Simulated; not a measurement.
# Si3NaBa4N6, a composed functional: a self-consistent calculation at fixed positions

Program: an electronic-structure code (development build), plane waves with its own PAW datasets. The cell is a known structure type with other elements put in, at an estimated volume. It was generated, and needn't be a real material.

## Input

Lengths are in Å, energies in eV and positions fractional. Keys for the starting density, mixing and convergence are left out.

```yaml
crystal:
  lattice:
    - [-4.131812, 4.131812, 4.131812]
    - [4.131812, -4.131812, 4.131812]
    - [4.131812, 4.131812, -4.131812]
  atoms:
    - { symbol: Si, position: [0.0, 0.5, 0.5] }
    - { symbol: Si, position: [0.5, 0.0, 0.5] }
    - { symbol: Si, position: [0.5, 0.5, 0.0] }
    - { symbol: Na, position: [0.0, 0.0, 0.0] }
    - { symbol: Ba, position: [0.5, 0.5, 0.5] }
    - { symbol: Ba, position: [0.5, 0.0, 0.0] }
    - { symbol: Ba, position: [0.0, 0.0, 0.5] }
    - { symbol: Ba, position: [0.0, 0.5, 0.0] }
    - { symbol: "N", position: [0.0, 0.3311, 0.3311] }
    - { symbol: "N", position: [0.3311, 0.0, 0.3311] }
    - { symbol: "N", position: [0.0, 0.6689, 0.6689] }
    - { symbol: "N", position: [0.6689, 0.0, 0.6689] }
    - { symbol: "N", position: [0.3311, 0.3311, 0.0] }
    - { symbol: "N", position: [0.6689, 0.6689, 0.0] }
kpoints:
  mp_grid: { grid: [3, 3, 3], shift: [0.5, 0.5, 0.5] }
magnetization:
  spin_polarized: false
scf:
  occupations: { method: fermi_dirac }
  lower_state_search: "off"
hamiltonian:
  pseudopotentials: { kind: paw }
  xc: { exchange: r2scan, correlation: pbesol }
basis:
  ecutwfc: 500
```

## Result

- Free energy: -29628.3709 eV per cell, -2116.3122 eV per atom (its zero depends on the PAW datasets)
- Energy extrapolated to zero smearing: -29628.2817 eV per cell
- Valence electrons: 91
- k-points at the start of the run: 4
- Spin: not polarised

Electrons near each atom are the smooth valence density's integral over a sphere (radii in Å: Si 1.40, Na 1.40, Ba 1.40, N 1.02). The spheres may overlap, only waves up to 11 Å⁻¹ are summed, and the values aren't ionic charges.

| Atom | Electrons |
|---|---|
| Si 1 | 6.87 |
| Si 2 | 6.87 |
| Si 3 | 6.87 |
| Na 4 | 8.23 |
| Ba 5 | 7.35 |
| Ba 6 | 7.35 |
| Ba 7 | 7.35 |
| Ba 8 | 7.35 |
| N 9 | 5.22 |
| N 10 | 5.22 |
| N 11 | 5.22 |
| N 12 | 5.22 |
| N 13 | 5.22 |
| N 14 | 5.22 |

Long-wave Fourier components of the smooth valence density, as its integral over the cell times exp(-iG·r), in electrons:

| h k l | d, Å | Re | Im |
|---|---|---|---|
| 0 0 1 | 5.843 | 5.49 | 0.00 |
| 0 1 0 | 5.843 | 5.49 | 0.00 |
| 0 1 -1 | 5.843 | 5.49 | 0.00 |
| 1 0 0 | 5.843 | 5.49 | 0.00 |
| 1 0 -1 | 5.843 | 5.49 | 0.00 |
| 1 -1 0 | 5.843 | 5.49 | 0.00 |
| 1 1 -1 | 4.132 | 4.62 | 0.00 |
| 1 -1 1 | 4.132 | 4.62 | 0.00 |
| 1 -1 -1 | 4.132 | 4.62 | 0.00 |
| 0 2 -1 | 3.374 | -6.21 | 0.00 |
| 1 1 0 | 3.374 | -6.21 | 0.00 |
| 1 1 -2 | 3.374 | -6.21 | 0.00 |
| 2 0 -1 | 3.374 | -6.21 | 0.00 |
| 0 1 1 | 3.374 | -6.21 | 0.00 |

This state isn't known to be the ground state.
